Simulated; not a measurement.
# CuAuNa2O2, PBE: a self-consistent calculation at fixed positions

Program: an electronic-structure code (development build), plane waves with its own PAW datasets. The cell is a known structure type with other elements put in, then strained and with its atoms displaced. It was generated, and needn't be a real material.

## Input

Lengths are in Å, energies in eV and positions fractional. Keys for the starting density, mixing and convergence are left out.

```yaml
crystal:
  lattice:
    - [-0.0431, 3.887596, 0.068898]
    - [4.162972, -0.0431, 0.00802]
    - [2.049843, 1.83554, -5.176179]
  atoms:
    - { symbol: Cu, position: [0.999636, 0.002112, 0.006137] }
    - { symbol: Au, position: [0.594081, 0.582584, 0.835642] }
    - { symbol: Na, position: [0.264629, 0.765049, 0.472376] }
    - { symbol: Na, position: [0.752168, 0.265792, 0.471779] }
    - { symbol: O, position: [0.838327, 0.835001, 0.331516] }
    - { symbol: O, position: [0.152532, 0.169405, 0.686732] }
kpoints:
  mp_grid: { grid: [5, 5, 4], shift: [0.5, 0.5, 0.0] }
magnetization:
  spin_polarized: false
scf:
  occupations: { method: fermi_dirac }
  lower_state_search: "off"
hamiltonian:
  pseudopotentials: { kind: paw }
  xc: pbe
basis:
  ecutwfc: 420
```

## Result

- Free energy: -23880.1813 eV per cell, -3980.0302 eV per atom (its zero depends on the PAW datasets)
- Energy extrapolated to zero smearing: -23880.1497 eV per cell
- Valence electrons: 68
- k-points at the start of the run: 51
- Spin: not polarised

Electrons near each atom are the smooth valence density's integral over a sphere (radii in Å: Cu 1.40, Au 1.40, Na 1.40, O 0.95). The spheres may overlap, only waves up to 11 Å⁻¹ are summed, and the values aren't ionic charges.

| Atom | Electrons |
|---|---|
| Cu 1 | 19.90 |
| Au 2 | 17.67 |
| Na 3 | 8.85 |
| Na 4 | 8.71 |
| O 5 | 5.77 |
| O 6 | 5.69 |

Long-wave Fourier components of the smooth valence density, as its integral over the cell times exp(-iG·r), in electrons:

| h k l | d, Å | Re | Im |
|---|---|---|---|
| 0 0 1 | 5.212 | 4.83 | 10.6 |
| 0 1 0 | 3.871 | 8.78 | 6.78 |
| 0 1 1 | 3.860 | 9.41 | -8.20 |
| 1 0 0 | 3.682 | 9.31 | 7.91 |
| 1 0 1 | 3.600 | 9.00 | -6.46 |
| 1 -1 0 | 2.871 | 21.0 | -0.80 |
| 1 1 1 | 2.810 | 20.6 | -2.24 |
| 0 1 -1 | 2.673 | 5.17 | 10.5 |
| 0 1 2 | 2.662 | 5.14 | -10.7 |
| 1 0 -1 | 2.635 | 6.39 | 10.1 |
| 0 0 2 | 2.606 | 15.5 | 12.9 |
| 1 0 2 | 2.547 | 3.85 | -10.4 |
| 1 -1 -1 | 2.539 | 26.9 | -10.1 |
| 1 1 0 | 2.503 | 26.1 | -10.8 |

This state isn't known to be the ground state.
